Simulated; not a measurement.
# Si4Nb4Pt4, r2SCAN: a self-consistent calculation at fixed positions

Program: an electronic-structure code (development build), plane waves with its own PAW datasets. The cell is a known structure type with other elements put in, then strained and with its atoms displaced. It was generated, and needn't be a real material.

## Input

Lengths are in Å, energies in eV and positions fractional. Keys for the starting density, mixing and convergence are left out.

```yaml
crystal:
  lattice:
    - [6.547135, -0.033702, 0.010383]
    - [-0.019943, 3.930346, -0.008329]
    - [0.011783, -0.015972, 7.327423]
  atoms:
    - { symbol: Si, position: [0.729854, 0.329576, 0.370869] }
    - { symbol: Si, position: [0.754005, 0.789896, 0.884097] }
    - { symbol: Si, position: [0.261925, 0.233922, 0.156964] }
    - { symbol: Si, position: [0.263743, 0.805595, 0.619992] }
    - { symbol: Nb, position: [0.992327, 0.212976, 0.67449] }
    - { symbol: Nb, position: [0.541714, 0.742256, 0.153343] }
    - { symbol: Nb, position: [0.503329, 0.284496, 0.821864] }
    - { symbol: Nb, position: [0.026792, 0.783775, 0.282677] }
    - { symbol: Pt, position: [0.332045, 0.269912, 0.430073] }
    - { symbol: Pt, position: [0.14207, 0.709206, 0.977478] }
    - { symbol: Pt, position: [0.869053, 0.241319, 0.073472] }
    - { symbol: Pt, position: [0.635364, 0.769935, 0.557374] }
kpoints:
  mp_grid: { grid: [3, 5, 3], shift: [0.0, 0.0, 0.5] }
magnetization:
  spin_polarized: false
scf:
  occupations: { method: fermi_dirac }
  lower_state_search: "off"
hamiltonian:
  pseudopotentials: { kind: paw }
  xc: r2scan
basis:
  ecutwfc: 500
```

## Result

- Free energy: -70963.8027 eV per cell, -5913.6502 eV per atom (its zero depends on the PAW datasets)
- Energy extrapolated to zero smearing: -70963.6935 eV per cell
- Valence electrons: 140
- k-points at the start of the run: 23
- Spin: not polarised

Electrons near each atom are the smooth valence density's integral over a sphere (radii in Å: Si 1.40, Nb 1.40, Pt 1.40). The spheres may overlap, only waves up to 11 Å⁻¹ are summed, and the values aren't ionic charges.

| Atom | Electrons |
|---|---|
| Si 1 | 3.93 |
| Si 2 | 4.02 |
| Si 3 | 4.57 |
| Si 4 | 3.88 |
| Nb 5 | 11.22 |
| Nb 6 | 11.43 |
| Nb 7 | 11.24 |
| Nb 8 | 11.57 |
| Pt 9 | 17.54 |
| Pt 10 | 17.39 |
| Pt 11 | 17.47 |
| Pt 12 | 17.31 |

Long-wave Fourier components of the smooth valence density, as its integral over the cell times exp(-iG·r), in electrons:

| h k l | d, Å | Re | Im |
|---|---|---|---|
| 0 0 1 | 7.327 | 4.33 | -7.01 |
| 1 0 0 | 6.547 | 1.87 | -0.83 |
| 1 0 1 | 4.890 | 14.3 | -3.17 |
| 1 0 -1 | 4.874 | 20.9 | 6.85 |
| 0 1 0 | 3.930 | -0.64 | -0.07 |
| 0 0 2 | 3.664 | 16.9 | -9.77 |
| 0 1 -1 | 3.470 | -10.9 | 3.33 |
| 0 1 1 | 3.457 | 2.53 | 3.92 |
| 1 -1 0 | 3.385 | 5.76 | 6.65 |
| 1 1 0 | 3.354 | 1.74 | 1.21 |
| 2 0 0 | 3.273 | 11.8 | -7.11 |
| 1 0 2 | 3.201 | 18.5 | -8.42 |
| 1 0 -2 | 3.193 | -21.6 | 3.02 |
| 1 -1 1 | 3.079 | -31.6 | -1.15 |

This state isn't known to be the ground state.
